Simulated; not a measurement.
# Re2Co2Ge2, BLYP with spin-orbit coupling: a self-consistent calculation at fixed positions

Program: an electronic-structure code (development build), plane waves with its own PAW datasets. The cell is a known structure type with other elements put in, at an estimated volume. It was generated, and needn't be a real material.

## Input

Lengths are in Å, energies in eV and positions fractional. Keys for the starting density, mixing and convergence are left out.

```yaml
crystal:
  lattice:
    - [3.073163, 0.0, 0.0]
    - [0.0, 3.073163, 0.0]
    - [0.0, 0.0, 7.748812]
  atoms:
    - { symbol: Re, position: [0.75, 0.75, 0.73063], spin: 2, spin_axis: [1.0, 0.0, 0.0] }
    - { symbol: Re, position: [0.25, 0.25, 0.26937], spin: 2, spin_axis: [1.0, 0.0, 0.0] }
    - { symbol: Co, position: [0.25, 0.25, 0.9146], spin: 3, spin_axis: [1.0, 0.0, 0.0] }
    - { symbol: Co, position: [0.75, 0.75, 0.0854], spin: 3, spin_axis: [1.0, 0.0, 0.0] }
    - { symbol: Ge, position: [0.75, 0.75, 0.4152] }
    - { symbol: Ge, position: [0.25, 0.25, 0.5848] }
kpoints:
  mp_grid: { grid: [6, 6, 3], shift: [0.0, 0.0, 0.0] }
magnetization:
  noncollinear: true
  spin_orbit: true
scf:
  occupations: { method: fermi_dirac }
hamiltonian:
  pseudopotentials: { kind: paw_fr }
  xc: blyp
basis:
  ecutwfc: 420
```

## Result

- Free energy: -40714.6936 eV per cell, -6785.7823 eV per atom (its zero depends on the PAW datasets)
- Energy extrapolated to zero smearing: -40714.5961 eV per cell
- Valence electrons: 92
- k-points at the start of the run: 32
- Spin: spinor wavefunctions
- Total spin moment of the cell: about (2.2, 0.0, 0.0) μB

Electrons near each atom are the smooth valence density's integral over a sphere (radii in Å: Re 1.40, Co 1.39, Ge 1.40). The spheres may overlap, only waves up to 11 Å⁻¹ are summed, and the values aren't ionic charges. The spin moments are the program's own, under a smooth weight round each atom that overlaps its neighbours', so an atom can show some of a neighbour's spin and they needn't add up to the total.

| Atom | Electrons | Spin moment (x, y, z), μB |
|---|---|---|
| Re 1 | 14.18 | 0.04, 0.00, 0.00 |
| Re 2 | 14.18 | 0.04, 0.00, 0.00 |
| Co 3 | 16.98 | 1.01, 0.00, 0.00 |
| Co 4 | 16.98 | 1.01, 0.00, 0.00 |
| Ge 5 | 14.21 | 0.01, 0.00, 0.00 |
| Ge 6 | 14.21 | 0.01, 0.00, 0.00 |

Long-wave Fourier components of the smooth valence density, as its integral over the cell times exp(-iG·r), in electrons:

| h k l | d, Å | Re | Im |
|---|---|---|---|
| 0 0 1 | 7.749 | 1.96 | 0.00 |
| 0 0 2 | 3.874 | 4.04 | 0.00 |
| 0 1 1 | 2.857 | 6.58 | 0.00 |
| 0 1 -1 | 2.857 | -6.58 | 0.00 |
| 1 0 1 | 2.857 | 6.59 | 0.00 |
| 1 0 -1 | 2.857 | -6.59 | 0.00 |
| 0 0 3 | 2.583 | 4.67 | 0.00 |
| 0 1 2 | 2.408 | 7.79 | 0.00 |
| 0 1 -2 | 2.408 | -7.79 | 0.00 |
| 1 0 2 | 2.408 | 7.79 | 0.00 |
| 1 0 -2 | 2.408 | -7.79 | 0.00 |
| 1 1 0 | 2.173 | -46.8 | 0.00 |
| 1 -1 0 | 2.173 | 46.8 | 0.00 |
| 1 1 1 | 2.092 | -2.71 | 0.00 |

This state isn't known to be the ground state.
